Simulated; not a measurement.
# Eu2O2I2, PBE +U with spin-orbit coupling: a self-consistent calculation at fixed positions

Program: an electronic-structure code (development build), plane waves with its own PAW datasets. The cell is strained, with displaced atoms. It was generated, and needn't be a real material.

## Input

Lengths are in Å, energies in eV and positions fractional. Keys for the starting density, mixing and convergence are left out.

```yaml
crystal:
  lattice:
    - [4.082901, -0.019562, -0.045198]
    - [-0.019562, 3.968126, 0.046617]
    - [-0.103979, 0.107243, 9.162708]
  atoms:
    - { symbol: Eu, position: [0.997034, 0.490086, 0.124097], spin: 7, spin_axis: [-0.01135, 0.0117, 0.99987] }
    - { symbol: Eu, position: [0.492226, 0.99867, 0.881259], spin: -7, spin_axis: [-0.01135, 0.0117, 0.99987] }
    - { symbol: O, position: [0.002253, 0.007275, 0.001223] }
    - { symbol: O, position: [0.496798, 0.519437, 0.997783] }
    - { symbol: I, position: [0.004555, 0.496902, 0.680014] }
    - { symbol: I, position: [0.508378, 0.998162, 0.322487] }
kpoints:
  mp_grid: { grid: [5, 5, 2], shift: [0.0, 0.5, 0.5] }
magnetization:
  noncollinear: true
  spin_orbit: true
scf:
  occupations: { method: fermi_dirac, width: 0.0863 }
hamiltonian:
  pseudopotentials: { kind: paw_fr }
  xc: pbe
  hubbard:
    sites: [{ species: Eu, l: f, u_eff: 3.87 }]
    projectors: all-electron-ortho-atomic
total_charge: -2
basis:
  ecutwfc: 420
```

## Result

- Free energy: -33706.0095 eV per cell, -5617.6682 eV per atom (its zero depends on the PAW datasets)
- Energy extrapolated to zero smearing: -33706.0082 eV per cell
- Valence electrons: 82
- k-points at the start of the run: 50
- Spin: spinor wavefunctions
- Total spin moment of the cell: about (-0.2, -0.1, 0.4) μB

Electrons near each atom are the smooth valence density's integral over a sphere (radii in Å: Eu 1.40, O 0.95, I 1.40). The spheres may overlap, only waves up to 11 Å⁻¹ are summed, and the values aren't ionic charges. The spin moments are the program's own, under a smooth weight round each atom that overlaps its neighbours', so an atom can show some of a neighbour's spin and they needn't add up to the total.

| Atom | Electrons | Spin moment (x, y, z), μB |
|---|---|---|
| Eu 1 | 15.23 | -0.67, 6.32, 1.11 |
| Eu 2 | 15.29 | 0.52, -6.38, -0.74 |
| O 3 | 5.77 | 0.00, 0.01, 0.01 |
| O 4 | 5.78 | 0.00, -0.06, 0.00 |
| I 5 | 15.31 | 0.00, 0.00, 0.00 |
| I 6 | 15.31 | 0.00, 0.00, 0.00 |

Eigenvalues of the Hubbard occupation matrices (spin and orbital together):

- Eu 1 4f: 0.00 0.00 0.00 0.00 0.01 0.01 0.01 0.96 0.98 0.99 0.99 0.99 0.99 0.99
- Eu 2 4f: 0.00 0.00 0.00 0.00 0.01 0.01 0.01 0.96 0.98 0.99 0.99 0.99 0.99 0.99

Long-wave Fourier components of the smooth valence density, as its integral over the cell times exp(-iG·r), in electrons:

| h k l | d, Å | Re | Im |
|---|---|---|---|
| 0 0 1 | 9.159 | 20.9 | -0.23 |
| 0 0 2 | 4.580 | -4.53 | 0.29 |
| 1 0 0 | 4.082 | 0.02 | -0.25 |
| 0 1 0 | 3.967 | 0.06 | -0.36 |
| 1 0 -1 | 3.760 | -1.53 | -6.02 |
| 1 0 1 | 3.698 | 1.31 | 4.82 |
| 0 1 1 | 3.672 | -0.08 | -5.63 |
| 0 1 -1 | 3.610 | 0.39 | 5.53 |
| 1 0 -2 | 3.081 | -0.95 | 36.3 |
| 0 0 3 | 3.053 | 16.0 | 0.29 |
| 0 1 2 | 3.034 | 0.00 | 36.2 |
| 1 0 2 | 3.014 | -0.90 | -36.3 |
| 0 1 -2 | 2.965 | 1.87 | -34.6 |
| 1 -1 0 | 2.858 | -29.4 | 1.88 |

This state isn't known to be the ground state.
